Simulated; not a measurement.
# CuAu2, PBE: a self-consistent calculation at fixed positions

Program: an electronic-structure code (development build), plane waves with its own PAW datasets. The cell is a crystal's, with a point defect. It was generated, and needn't be a real material.

## Input

Lengths are in Å, energies in eV and positions fractional. Keys for the starting density, mixing and convergence are left out.

```yaml
crystal:
  lattice:
    - [3.917711, 0.024233, -0.037563]
    - [0.024233, 3.820816, 0.000822]
    - [-0.034823, 0.000762, 3.56668]
  atoms:
    - { symbol: Cu, position: [0.986641, 0.502088, 0.5023] }
    - { symbol: Au, position: [0.502828, 0.497536, 0.996441] }
    - { symbol: Au, position: [0.992943, 0.992878, 0.00659] }
kpoints:
  mp_grid: { grid: [5, 5, 5], shift: [0.0, 0.0, 0.5] }
magnetization:
  spin_polarized: false
scf:
  occupations: { method: fermi_dirac }
  lower_state_search: "off"
hamiltonian:
  pseudopotentials: { kind: paw }
  xc: pbe
basis:
  ecutwfc: 420
```

## Result

- Free energy: -32923.5514 eV per cell, -10974.5171 eV per atom (its zero depends on the PAW datasets)
- Energy extrapolated to zero smearing: -32923.5402 eV per cell
- Valence electrons: 57
- k-points at the start of the run: 63
- Spin: not polarised

Electrons near each atom are the smooth valence density's integral over a sphere (radii in Å: Cu 1.40, Au 1.40). The spheres may overlap, only waves up to 11 Å⁻¹ are summed, and the values aren't ionic charges.

| Atom | Electrons |
|---|---|
| Cu 1 | 18.69 |
| Au 2 | 17.92 |
| Au 3 | 17.98 |

Long-wave Fourier components of the smooth valence density, as its integral over the cell times exp(-iG·r), in electrons:

| h k l | d, Å | Re | Im |
|---|---|---|---|
| 1 0 0 | 3.917 | 16.0 | 2.23 |
| 0 1 0 | 3.821 | -15.9 | 0.62 |
| 0 0 1 | 3.566 | 11.1 | -0.03 |
| 1 1 0 | 2.752 | 7.54 | -0.06 |
| 1 -1 0 | 2.718 | 7.42 | -1.72 |
| 1 0 -1 | 2.663 | -13.7 | -0.03 |
| 1 0 1 | 2.612 | -13.5 | -0.95 |
| 0 1 1 | 2.608 | 13.5 | -0.72 |
| 0 1 -1 | 2.606 | 13.5 | 0.96 |
| 1 1 -1 | 2.193 | 28.4 | 1.90 |
| 1 -1 -1 | 2.176 | 28.1 | 1.23 |
| 1 1 1 | 2.165 | 28.0 | 1.22 |
| 1 -1 1 | 2.147 | 27.8 | 0.58 |
| 2 0 0 | 1.958 | 24.7 | 2.23 |

This state isn't known to be the ground state.
